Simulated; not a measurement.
# Li3Hg, a composed functional: a self-consistent calculation at fixed positions

Program: an electronic-structure code (development build), plane waves with its own PAW datasets. The cell matches entry 1539517 of the Crystallography Open Database, at 1.027 times its volume per atom.

## Input

Lengths are in Å, energies in eV and positions fractional. Keys for the starting density, mixing and convergence are left out.

```yaml
crystal:
  lattice:
    - [0.0, 3.310067, 3.310067]
    - [3.310067, 0.0, 3.310067]
    - [3.310067, 3.310067, 0.0]
  atoms:
    - { symbol: Li, position: [0.25, 0.25, 0.25] }
    - { symbol: Li, position: [0.75, 0.75, 0.75] }
    - { symbol: Hg, position: [0.0, 0.0, 0.0] }
    - { symbol: Li, position: [0.5, 0.5, 0.5] }
kpoints:
  mp_grid: { grid: [5, 5, 5], shift: [0.0, 0.0, 0.0] }
magnetization:
  spin_polarized: false
scf:
  occupations: { method: fermi_dirac }
  lower_state_search: "off"
hamiltonian:
  pseudopotentials: { kind: paw }
  xc: { exchange: { slater: 0.43, rpbe: 0.57 }, correlation: lda }
basis:
  ecutwfc: 420
```

## Result

- Free energy: -14367.5068 eV per cell, -3591.8767 eV per atom (its zero depends on the PAW datasets)
- Energy extrapolated to zero smearing: -14367.4672 eV per cell
- Valence electrons: 29
- k-points at the start of the run: 10
- Spin: not polarised

Electrons near each atom are the smooth valence density's integral over a sphere (radii in Å: Li 1.40, Hg 1.40). The spheres may overlap, only waves up to 11 Å⁻¹ are summed, and the values aren't ionic charges.

| Atom | Electrons |
|---|---|
| Li 1 | 2.64 |
| Li 2 | 2.64 |
| Hg 3 | 18.60 |
| Li 4 | 2.51 |

Long-wave Fourier components of the smooth valence density, as its integral over the cell times exp(-iG·r), in electrons:

| h k l | d, Å | Re | Im |
|---|---|---|---|
| 0 0 1 | 3.822 | 12.7 | 0.00 |
| 0 1 0 | 3.822 | 12.7 | 0.00 |
| 1 0 0 | 3.822 | 12.7 | 0.00 |
| 1 1 1 | 3.822 | 12.7 | 0.00 |
| 0 1 1 | 3.310 | 11.5 | 0.00 |
| 1 0 1 | 3.310 | 11.5 | 0.00 |
| 1 1 0 | 3.310 | 11.5 | 0.00 |
| 1 2 1 | 2.341 | 14.4 | 0.00 |
| 2 1 1 | 2.341 | 14.4 | 0.00 |
| 0 1 -1 | 2.341 | 14.4 | 0.00 |
| 1 0 -1 | 2.341 | 14.4 | 0.00 |
| 1 1 2 | 2.341 | 14.4 | 0.00 |
| 1 -1 0 | 2.341 | 14.4 | 0.00 |
| 0 1 2 | 1.996 | 6.19 | 0.00 |

This state isn't known to be the ground state.
